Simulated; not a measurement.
# Zr, B3LYP: a self-consistent calculation at fixed positions

Program: an electronic-structure code (development build), plane waves with its own PAW datasets. The system is an isolated atom, molecule or cluster in a periodic box.

## Input

Lengths are in Å, energies in eV and positions fractional. Keys for the starting density, mixing and convergence are left out.

```yaml
crystal:
  lattice:
    - [10.227394, 0.0, 0.0]
    - [0.0, 10.288298, 0.0]
    - [0.0, 0.0, 9.931714]
  atoms:
    - { symbol: Zr, position: [0.5, 0.5, 0.5], spin: 2.0 }
kpoints:
  mp_grid: { grid: [1, 1, 1], shift: [0, 0, 0] }
magnetization:
  spin_polarized: true
scf:
  occupations: { method: fermi_dirac, width: 0.0133 }
hamiltonian:
  pseudopotentials: { kind: paw }
  xc: b3lyp
basis:
  ecutwfc: 420
```

## Result

- Free energy: -4190.2642 eV per cell, -4190.2642 eV per atom (its zero depends on the PAW datasets)
- Valence electrons: 12
- k-points at the start of the run: 1
- Spin: collinear
- Total spin moment of the cell: about 2.0 μB

Electrons near each atom are the smooth valence density's integral over a sphere (radii in Å: Zr 1.40). The spheres may overlap, only waves up to 11 Å⁻¹ are summed, and the values aren't ionic charges. The spin moments are the program's own, from other spheres that don't overlap.

| Atom | Electrons | Spin moment, μB |
|---|---|---|
| Zr 1 | 9.70 | 2.00 |

Long-wave Fourier components of the smooth valence density, as its integral over the cell times exp(-iG·r), in electrons:

| h k l | d, Å | Re | Im |
|---|---|---|---|
| 0 1 0 | 10.288 | -11.0 | 0.00 |
| 1 0 0 | 10.227 | -11.0 | 0.00 |
| 0 0 1 | 9.932 | -11.0 | 0.00 |
| 1 1 0 | 7.253 | 10.2 | 0.00 |
| 1 -1 0 | 7.253 | 10.2 | 0.00 |
| 0 1 1 | 7.146 | 10.1 | 0.00 |
| 0 1 -1 | 7.146 | 10.1 | 0.00 |
| 1 0 1 | 7.125 | 10.1 | 0.00 |
| 1 0 -1 | 7.125 | 10.1 | 0.00 |
| 1 1 1 | 5.857 | -9.43 | 0.00 |
| 1 1 -1 | 5.857 | -9.43 | 0.00 |
| 1 -1 1 | 5.857 | -9.43 | 0.00 |
| 1 -1 -1 | 5.857 | -9.43 | 0.00 |
| 0 2 0 | 5.144 | 8.93 | 0.00 |

This state isn't known to be the ground state.
